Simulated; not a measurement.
# Pd2Si2Th, a composed functional: a self-consistent calculation at fixed positions

Program: an electronic-structure code (development build), plane waves with its own PAW datasets. The cell is strained, with displaced atoms. It was generated, and needn't be a real material.

## Input

Lengths are in Å, energies in eV and positions fractional. Keys for the starting density, mixing and convergence are left out.

```yaml
crystal:
  lattice:
    - [0.015075, 4.131583, 0.038897]
    - [4.369157, 0.015075, -0.025473]
    - [2.222292, 2.02725, -4.971226]
  atoms:
    - { symbol: Pd, position: [0.803788, 0.231317, 0.496598] }
    - { symbol: Pd, position: [0.216265, 0.763898, 0.502977] }
    - { symbol: Si, position: [0.376599, 0.35901, 0.267245] }
    - { symbol: Si, position: [0.637664, 0.609473, 0.753545] }
    - { symbol: Th, position: [0.985843, 0.020888, 0.968191] }
kpoints:
  mp_grid: { grid: [5, 5, 4], shift: [0.0, 0.5, 0.5] }
magnetization:
  spin_polarized: false
scf:
  occupations: { method: fermi_dirac }
  lower_state_search: "off"
hamiltonian:
  pseudopotentials: { kind: paw }
  xc: { exchange: slater, correlation: lda }
basis:
  ecutwfc: 420
```

## Result

- Free energy: -27783.0087 eV per cell, -5556.6017 eV per atom (its zero depends on the PAW datasets)
- Energy extrapolated to zero smearing: -27782.9658 eV per cell
- Valence electrons: 56
- k-points at the start of the run: 50
- Spin: not polarised

Electrons near each atom are the smooth valence density's integral over a sphere (radii in Å: Pd 1.40, Si 1.40, Th 1.40). The spheres may overlap, only waves up to 11 Å⁻¹ are summed, and the values aren't ionic charges.

| Atom | Electrons |
|---|---|
| Pd 1 | 17.71 |
| Pd 2 | 17.68 |
| Si 3 | 3.76 |
| Si 4 | 3.71 |
| Th 5 | 8.52 |

Long-wave Fourier components of the smooth valence density, as its integral over the cell times exp(-iG·r), in electrons:

| h k l | d, Å | Re | Im |
|---|---|---|---|
| 0 0 1 | 4.977 | -23.1 | 1.51 |
| 0 1 1 | 4.018 | -0.04 | 0.26 |
| 0 1 0 | 3.983 | 6.05 | -1.04 |
| 1 0 0 | 3.841 | 10.6 | 0.18 |
| 1 0 1 | 3.790 | -4.01 | 2.36 |
| 1 1 1 | 3.013 | -17.2 | 1.67 |
| 1 -1 0 | 2.991 | -15.8 | 2.19 |
| 0 1 2 | 2.658 | 6.81 | 0.77 |
| 0 1 -1 | 2.627 | 1.89 | -0.76 |
| 1 0 -1 | 2.611 | -2.29 | 0.10 |
| 1 -1 -1 | 2.588 | 21.3 | -1.43 |
| 1 1 0 | 2.583 | 22.6 | -1.10 |
| 1 1 2 | 2.571 | 22.4 | -0.02 |
| 1 0 2 | 2.563 | 7.80 | 0.76 |

This state isn't known to be the ground state.
